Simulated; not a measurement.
# Ge3MnTe4, a composed functional +U: a self-consistent calculation at fixed positions

Program: an electronic-structure code (development build), plane waves with its own PAW datasets. The cell is a known structure type with other elements put in, then strained and with its atoms displaced. It was generated, and needn't be a real material.

## Input

Lengths are in Å, energies in eV and positions fractional. Keys for the starting density, mixing and convergence are left out.

```yaml
crystal:
  lattice:
    - [-4.164796, 4.115481, 3.275666]
    - [4.108584, -4.135046, 3.23146]
    - [4.056449, 4.026699, -3.299266]
  atoms:
    - { symbol: Ge, position: [0.512296, 0.009509, 0.527749] }
    - { symbol: Ge, position: [0.017006, 0.473027, 0.50128] }
    - { symbol: Mn, position: [0.441746, 0.444569, 0.99839] }
    - { symbol: Ge, position: [0.033328, 0.009262, 0.057832] }
    - { symbol: Te, position: [0.426442, 0.40271, 0.337615] }
    - { symbol: Te, position: [0.593021, 0.961676, 0.012822] }
    - { symbol: Te, position: [0.016177, 0.023193, 0.639333] }
    - { symbol: Te, position: [0.989129, 0.613337, 0.00528] }
kpoints:
  mp_grid: { grid: [4, 4, 3], shift: [0.0, 0.5, 0.0] }
magnetization:
  spin_polarized: false
scf:
  occupations: { method: fermi_dirac, width: 0.0232 }
  lower_state_search: "off"
hamiltonian:
  pseudopotentials: { kind: paw }
  xc: { exchange: pbe, correlation: vwn5 }
  hubbard:
    projectors: all-electron-ortho-atomic
    sites: [{ species: Te, l: p, u_eff: 3.64 }]
basis:
  ecutwfc: 420
```

## Result

- Free energy: -45064.3727 eV per cell, -5633.0466 eV per atom (its zero depends on the PAW datasets)
- Energy extrapolated to zero smearing: -45064.3636 eV per cell
- Valence electrons: 121
- k-points at the start of the run: 24
- Spin: not polarised

Electrons near each atom are the smooth valence density's integral over a sphere (radii in Å: Ge 1.40, Mn 1.40, Te 1.40). The spheres may overlap, only waves up to 11 Å⁻¹ are summed, and the values aren't ionic charges.

| Atom | Electrons |
|---|---|
| Ge 1 | 12.36 |
| Ge 2 | 12.37 |
| Mn 3 | 14.34 |
| Ge 4 | 13.28 |
| Te 5 | 14.45 |
| Te 6 | 14.15 |
| Te 7 | 14.21 |
| Te 8 | 14.24 |

Eigenvalues of the Hubbard occupation matrices (for one spin):

- Te 5 5p: 0.60 0.77 0.77
- Te 6 5p: 0.62 0.73 0.80
- Te 7 5p: 0.65 0.75 0.78
- Te 8 5p: 0.61 0.76 0.80

Long-wave Fourier components of the smooth valence density, as its integral over the cell times exp(-iG·r), in electrons:

| h k l | d, Å | Re | Im |
|---|---|---|---|
| 1 -1 0 | 5.842 | 9.60 | 0.95 |
| 0 0 1 | 5.688 | 11.8 | -4.68 |
| 1 0 -1 | 5.130 | 2.91 | -8.80 |
| 0 1 -1 | 5.098 | 3.47 | -1.59 |
| 1 0 0 | 5.067 | 2.94 | -6.52 |
| 0 1 0 | 5.046 | 4.84 | -5.59 |
| 1 -1 -1 | 4.081 | 16.1 | 2.11 |
| 1 -1 1 | 4.070 | 11.9 | -9.36 |
| 1 1 -1 | 3.253 | 1.78 | 11.2 |
| 2 -1 -1 | 3.226 | -3.90 | -39.8 |
| 2 -1 0 | 3.207 | -4.54 | -25.9 |
| 1 -2 1 | 3.201 | -1.42 | 30.0 |
| 1 -2 0 | 3.191 | -2.68 | 25.4 |
| 1 0 -2 | 3.181 | -1.08 | 22.9 |

This state isn't known to be the ground state.
